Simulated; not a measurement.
# Na4Pb2Mg2, r2SCAN: a self-consistent calculation at fixed positions

Program: an electronic-structure code (development build), plane waves with its own PAW datasets. The cell is a crystal's, with a point defect. It was generated, and needn't be a real material.

## Input

Lengths are in Å, energies in eV and positions fractional. Keys for the starting density, mixing and convergence are left out.

```yaml
crystal:
  lattice:
    - [5.187954, 0.028961, -0.008414]
    - [-2.568896, 4.486743, 0.04913]
    - [-0.016747, 0.103249, 10.258773]
  atoms:
    - { symbol: Na, position: [0.323042, 0.668804, 0.556831] }
    - { symbol: Na, position: [0.69533, 0.362664, 0.076259] }
    - { symbol: Na, position: [0.33969, 0.696334, 0.917391] }
    - { symbol: Na, position: [0.679617, 0.332945, 0.431711] }
    - { symbol: Pb, position: [0.005438, 0.999353, 0.250378] }
    - { symbol: Mg, position: [0.969154, 0.972924, 0.754035] }
    - { symbol: Pb, position: [0.295454, 0.64054, 0.253909] }
    - { symbol: Mg, position: [0.656629, 0.396127, 0.778853] }
kpoints:
  mp_grid: { grid: [4, 4, 2], shift: [0.5, 0.5, 0.5] }
magnetization:
  spin_polarized: false
scf:
  occupations: { method: cold, width: 0.1652 }
  lower_state_search: "off"
hamiltonian:
  pseudopotentials: { kind: paw }
  xc: r2scan
basis:
  ecutwfc: 500
```

## Result

- Free energy: -33648.0565 eV per cell, -4206.0071 eV per atom (its zero depends on the PAW datasets)
- Energy extrapolated to zero smearing: -33648.0574 eV per cell
- Valence electrons: 84
- k-points at the start of the run: 16
- Spin: not polarised

Electrons near each atom are the smooth valence density's integral over a sphere (radii in Å: Na 1.40, Pb 1.40, Mg 1.40). The spheres may overlap, only waves up to 11 Å⁻¹ are summed, and the values aren't ionic charges.

| Atom | Electrons |
|---|---|
| Na 1 | 8.24 |
| Na 2 | 8.25 |
| Na 3 | 8.25 |
| Na 4 | 8.22 |
| Pb 5 | 12.08 |
| Mg 6 | 8.82 |
| Pb 7 | 12.16 |
| Mg 8 | 8.88 |

Long-wave Fourier components of the smooth valence density, as the integral over the cell of the density times exp(-iG·r), in electrons:

| h k l | d, Å | Re | Im |
|---|---|---|---|
| 0 0 1 | 10.257 | 0.85 | -7.57 |
| 0 0 2 | 5.129 | -19.3 | 5.24 |
| 1 0 0 | 4.516 | -2.25 | -1.07 |
| 0 1 0 | 4.500 | -9.62 | 5.96 |
| 1 -1 0 | 4.473 | -4.83 | -0.49 |
| 0 1 1 | 4.152 | -0.40 | -0.86 |
| 1 0 1 | 4.144 | -6.76 | -1.83 |
| 1 0 -1 | 4.123 | 6.24 | 6.56 |
| 1 -1 -1 | 4.120 | -4.26 | -5.46 |
| 0 1 -1 | 4.091 | -0.51 | 0.49 |
| 1 -1 1 | 4.081 | 5.69 | 0.45 |
| 0 0 3 | 3.419 | -8.00 | 2.60 |
| 0 1 2 | 3.417 | -13.7 | -3.35 |
| 1 0 2 | 3.401 | -17.2 | -1.35 |

This state isn't known to be the ground state.
